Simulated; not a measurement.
# Mo19NbB8Si4, PBE: a self-consistent calculation at fixed positions

Program: an electronic-structure code (development build), plane waves with its own PAW datasets. The cell is a crystal's, with a point defect. It was generated, and needn't be a real material.

## Input

Lengths are in Å, energies in eV and positions fractional. Keys for the starting density, mixing and convergence are left out.

```yaml
crystal:
  lattice:
    - [-3.027164, 8.959798, 5.76675]
    - [5.961192, -0.087883, 0.092749]
    - [2.851398, 2.916, -5.747152]
  atoms:
    - { symbol: Mo, position: [0.401347, 0.307863, 0.126274] }
    - { symbol: Mo, position: [0.903118, 0.302064, 0.631667] }
    - { symbol: Mo, position: [0.15487, 0.479285, 0.873548] }
    - { symbol: Mo, position: [0.654774, 0.473779, 0.374826] }
    - { symbol: Mo, position: [0.236859, 0.975815, 0.960494] }
    - { symbol: Mo, position: [0.742165, 0.968529, 0.461734] }
    - { symbol: Mo, position: [0.486939, 0.806727, 0.210304] }
    - { symbol: Mo, position: [0.981812, 0.801544, 0.714826] }
    - { symbol: Mo, position: [0.346102, 0.520853, 0.621476] }
    - { symbol: Nb, position: [0.84721, 0.529517, 0.123046] }
    - { symbol: Mo, position: [0.093552, 0.686742, 0.370304] }
    - { symbol: Mo, position: [0.595413, 0.691273, 0.871904] }
    - { symbol: Mo, position: [0.007053, 0.197941, 0.293099] }
    - { symbol: Mo, position: [0.515499, 0.214693, 0.781959] }
    - { symbol: Mo, position: [0.263807, 0.031369, 0.535858] }
    - { symbol: Mo, position: [0.76415, 0.042218, 0.029486] }
    - { symbol: Mo, position: [0.995646, 0.002551, 0.997728] }
    - { symbol: Mo, position: [0.504176, 0.007818, 0.49683] }
    - { symbol: Mo, position: [0.246452, 0.497046, 0.253745] }
    - { symbol: Mo, position: [0.744074, 0.51101, 0.754665] }
    - { symbol: B, position: [0.436396, 0.366686, 0.44059] }
    - { symbol: B, position: [0.931221, 0.373471, 0.934735] }
    - { symbol: B, position: [0.183896, 0.123603, 0.185883] }
    - { symbol: B, position: [0.692774, 0.123547, 0.685975] }
    - { symbol: B, position: [0.068479, 0.636226, 0.062003] }
    - { symbol: B, position: [0.570087, 0.634232, 0.565618] }
    - { symbol: B, position: [0.310178, 0.867086, 0.311695] }
    - { symbol: B, position: [0.809615, 0.871052, 0.80656] }
    - { symbol: Si, position: [0.123876, 0.253688, 0.622665] }
    - { symbol: Si, position: [0.61794, 0.249765, 0.119222] }
    - { symbol: Si, position: [0.37715, 0.75019, 0.872847] }
    - { symbol: Si, position: [0.871359, 0.752034, 0.367514] }
kpoints:
  mp_grid: { grid: [2, 4, 3], shift: [0.5, 0.5, 0.0] }
magnetization:
  spin_polarized: false
scf:
  occupations: { method: gaussian, width: 0.0694 }
  lower_state_search: "off"
hamiltonian:
  pseudopotentials: { kind: paw }
  xc: pbe
basis:
  ecutwfc: 420
```

## Result

- Free energy: -102519.0377 eV per cell, -3203.7199 eV per atom (its zero depends on the PAW datasets)
- Energy extrapolated to zero smearing: -102519.0145 eV per cell
- Valence electrons: 319
- k-points at the start of the run: 12
- Spin: not polarised

Electrons near each atom are the smooth valence density's integral over a sphere (radii in Å: Mo 1.40, Nb 1.40, B 1.15, Si 1.40). The spheres may overlap, only waves up to 11 Å⁻¹ are summed, and the values aren't ionic charges.

| Atom | Electrons |
|---|---|
| Mo 1 | 12.84 |
| Mo 2 | 12.87 |
| Mo 3 | 12.81 |
| Mo 4 | 12.86 |
| Mo 5 | 12.84 |
| Mo 6 | 12.91 |
| Mo 7 | 12.81 |
| Mo 8 | 12.85 |
| Mo 9 | 12.87 |
| Nb 10 | 11.72 |
| Mo 11 | 12.86 |
| Mo 12 | 12.91 |
| Mo 13 | 12.84 |
| Mo 14 | 12.90 |
| Mo 15 | 12.83 |
| Mo 16 | 12.90 |
| Mo 17 | 13.13 |
| Mo 18 | 13.08 |
| Mo 19 | 13.14 |
| Mo 20 | 13.27 |
| B 21 | 3.11 |
| B 22 | 3.13 |
| B 23 | 3.05 |
| B 24 | 3.09 |
| B 25 | 3.12 |
| B 26 | 3.15 |
| B 27 | 3.07 |
| B 28 | 3.22 |
| Si 29 | 4.08 |
| Si 30 | 4.09 |
| Si 31 | 4.00 |
| Si 32 | 4.09 |

Long-wave Fourier components of the smooth valence density, as its integral over the cell times exp(-iG·r), in electrons:

| h k l | d, Å | Re | Im |
|---|---|---|---|
| 1 0 0 | 10.584 | -0.13 | 1.16 |
| 0 0 1 | 6.465 | -0.80 | 1.81 |
| 1 0 -1 | 5.796 | 25.5 | 0.07 |
| 0 1 0 | 5.365 | -1.72 | -1.85 |
| 2 0 0 | 5.292 | -0.28 | 0.25 |
| 1 -1 0 | 5.279 | 2.73 | 1.04 |
| 1 0 1 | 5.275 | -2.09 | -0.34 |
| 1 -1 -1 | 5.234 | -1.31 | -3.42 |
| 0 1 1 | 5.101 | 0.15 | -0.59 |
| 1 1 0 | 4.409 | 1.16 | 2.74 |
| 2 -1 -1 | 4.368 | 0.19 | -0.90 |
| 2 0 -1 | 4.325 | -0.04 | 0.75 |
| 2 -1 0 | 4.269 | -2.09 | 4.43 |
| 1 1 1 | 4.144 | 2.97 | 0.17 |

This state isn't known to be the ground state.
